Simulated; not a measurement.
# Ir4Zr8, PBE: a self-consistent calculation at fixed positions

Program: an electronic-structure code (development build), plane waves with its own PAW datasets. The cell is a slab in vacuum. It was generated, and needn't be a real material.

## Input

Lengths are in Å, energies in eV and positions fractional. Keys for the starting density, mixing and convergence are left out.

```yaml
crystal:
  lattice:
    - [9.323553, 0.0, 0.0]
    - [-0.066783, 5.326676, 0.0]
    - [0.0, 0.0, 16.93571]
  atoms:
    - { symbol: Ir, position: [0.146357, 0.96827, 0.024559] }
    - { symbol: Ir, position: [0.66102, 0.722882, 0.169178] }
    - { symbol: Ir, position: [0.684008, 0.941037, 0.025625] }
    - { symbol: Ir, position: [0.169699, 0.718893, 0.152898] }
    - { symbol: Zr, position: [0.90269, 0.720131, 0.071805] }
    - { symbol: Zr, position: [0.413225, 0.433183, 0.211625] }
    - { symbol: Zr, position: [0.244455, 0.479694, 0.026591] }
    - { symbol: Zr, position: [0.746671, 0.18837, 0.156286] }
    - { symbol: Zr, position: [0.417357, 0.974438, 0.119255] }
    - { symbol: Zr, position: [0.918648, 0.693762, 0.251758] }
    - { symbol: Zr, position: [0.581776, 0.460997, 0.021985] }
    - { symbol: Zr, position: [0.072849, 0.175403, 0.15802] }
kpoints:
  mp_grid: { grid: [2, 4, 1], shift: [0.0, 0.5, 0.0] }
magnetization:
  spin_polarized: false
scf:
  occupations: { method: fermi_dirac }
  lower_state_search: "off"
hamiltonian:
  pseudopotentials: { kind: paw }
  xc: pbe
basis:
  ecutwfc: 420
```

## Result

- Free energy: -81206.6983 eV per cell, -6767.2249 eV per atom (its zero depends on the PAW datasets)
- Energy extrapolated to zero smearing: -81206.4462 eV per cell
- Valence electrons: 164
- k-points at the start of the run: 4
- Spin: not polarised

Electrons near each atom are the smooth valence density's integral over a sphere (radii in Å: Ir 1.40, Zr 1.40). The spheres may overlap, only waves up to 11 Å⁻¹ are summed, and the values aren't ionic charges.

| Atom | Electrons |
|---|---|
| Ir 1 | 16.05 |
| Ir 2 | 16.08 |
| Ir 3 | 16.08 |
| Ir 4 | 16.19 |
| Zr 5 | 10.18 |
| Zr 6 | 9.91 |
| Zr 7 | 10.05 |
| Zr 8 | 10.11 |
| Zr 9 | 10.04 |
| Zr 10 | 9.91 |
| Zr 11 | 9.96 |
| Zr 12 | 10.11 |

Long-wave Fourier components of the smooth valence density, as its integral over the cell times exp(-iG·r), in electrons:

| h k l | d, Å | Re | Im |
|---|---|---|---|
| 0 0 1 | 16.936 | 108 | -92.7 |
| 1 0 0 | 9.323 | 2.58 | 2.59 |
| 0 0 2 | 8.468 | 15.4 | -88.9 |
| 1 0 1 | 8.167 | 2.15 | -5.12 |
| 1 0 -1 | 8.167 | -4.92 | 2.63 |
| 1 0 2 | 6.268 | -4.14 | -4.65 |
| 1 0 -2 | 6.268 | -3.08 | -4.14 |
| 0 0 3 | 5.645 | -14.9 | -28.4 |
| 0 1 0 | 5.327 | 7.86 | 31.2 |
| 0 1 1 | 5.081 | 33.7 | 20.4 |
| 0 1 -1 | 5.081 | -6.55 | 15.8 |
| 1 0 3 | 4.829 | -3.06 | -0.57 |
| 1 0 -3 | 4.829 | 4.06 | 0.10 |
| 2 0 0 | 4.661 | -17.6 | -31.2 |

This state isn't known to be the ground state.
